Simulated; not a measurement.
# Ba2O6Mn2, r2SCAN: a self-consistent calculation at fixed positions

Program: an electronic-structure code (development build), plane waves with its own PAW datasets. The cell matches entry 1524992 of the Crystallography Open Database, at 1.007 times its volume per atom.

## Input

Lengths are in Å, energies in eV and positions fractional. Keys for the starting density, mixing and convergence are left out.

```yaml
crystal:
  lattice:
    - [5.70715081, 0.0, 0.0]
    - [-2.8535754, 4.94253894, 0.0]
    - [0.0, 0.0, 4.81709989]
  atoms:
    - { symbol: Ba, position: [0.3333, 0.6667, 0.75] }
    - { symbol: Ba, position: [0.6666, 0.3333, 0.25] }
    - { symbol: O, position: [0.158, 0.316, 0.25] }
    - { symbol: O, position: [0.842, 0.158, 0.75] }
    - { symbol: O, position: [0.684, 0.842, 0.25] }
    - { symbol: O, position: [0.842, 0.684, 0.75] }
    - { symbol: O, position: [0.158, 0.842, 0.25] }
    - { symbol: O, position: [0.316, 0.158, 0.75] }
    - { symbol: Mn, position: [0.0, 0.0, 0.0] }
    - { symbol: Mn, position: [0.0, 0.0, 0.5] }
kpoints:
  mp_grid: { grid: [4, 4, 4], shift: [0.0, 0.0, 0.5] }
magnetization:
  spin_polarized: false
scf:
  occupations: { method: fermi_dirac }
  lower_state_search: "off"
hamiltonian:
  pseudopotentials: { kind: paw }
  xc: r2scan
basis:
  ecutwfc: 500
```

## Result

- Free energy: -23154.8037 eV per cell, -2315.4804 eV per atom (its zero depends on the PAW datasets)
- Energy extrapolated to zero smearing: -23154.6682 eV per cell
- Valence electrons: 86
- k-points at the start of the run: 14
- Spin: not polarised

Electrons near each atom are the smooth valence density's integral over a sphere (radii in Å: Ba 1.40, O 0.95, Mn 1.40). The spheres may overlap, only waves up to 11 Å⁻¹ are summed, and the values aren't ionic charges.

| Atom | Electrons |
|---|---|
| Ba 1 | 7.34 |
| Ba 2 | 7.34 |
| O 3 | 5.64 |
| O 4 | 5.64 |
| O 5 | 5.64 |
| O 6 | 5.64 |
| O 7 | 5.64 |
| O 8 | 5.64 |
| Mn 9 | 15.55 |
| Mn 10 | 15.55 |

Long-wave Fourier components of the smooth valence density, as its integral over the cell times exp(-iG·r), in electrons:

| h k l | d, Å | Re | Im |
|---|---|---|---|
| 0 1 0 | 4.942 | 26.6 | 0.00 |
| 1 0 0 | 4.942 | 26.5 | 0.00 |
| 1 -1 0 | 4.942 | 26.5 | 0.00 |
| 0 1 1 | 3.450 | -0.04 | 0.00 |
| 0 1 -1 | 3.450 | 0.04 | 0.00 |
| 1 0 1 | 3.450 | 0.04 | 0.00 |
| 1 0 -1 | 3.450 | -0.04 | 0.00 |
| 1 -1 1 | 3.450 | -0.04 | 0.00 |
| 1 -1 -1 | 3.450 | 0.04 | 0.00 |
| 1 -2 0 | 2.854 | 17.6 | 0.00 |
| 1 1 0 | 2.854 | 17.6 | 0.00 |
| 2 -1 0 | 2.854 | 17.6 | 0.00 |
| 0 2 0 | 2.471 | 4.32 | 0.00 |
| 2 0 0 | 2.471 | 4.32 | 0.00 |

This state isn't known to be the ground state.
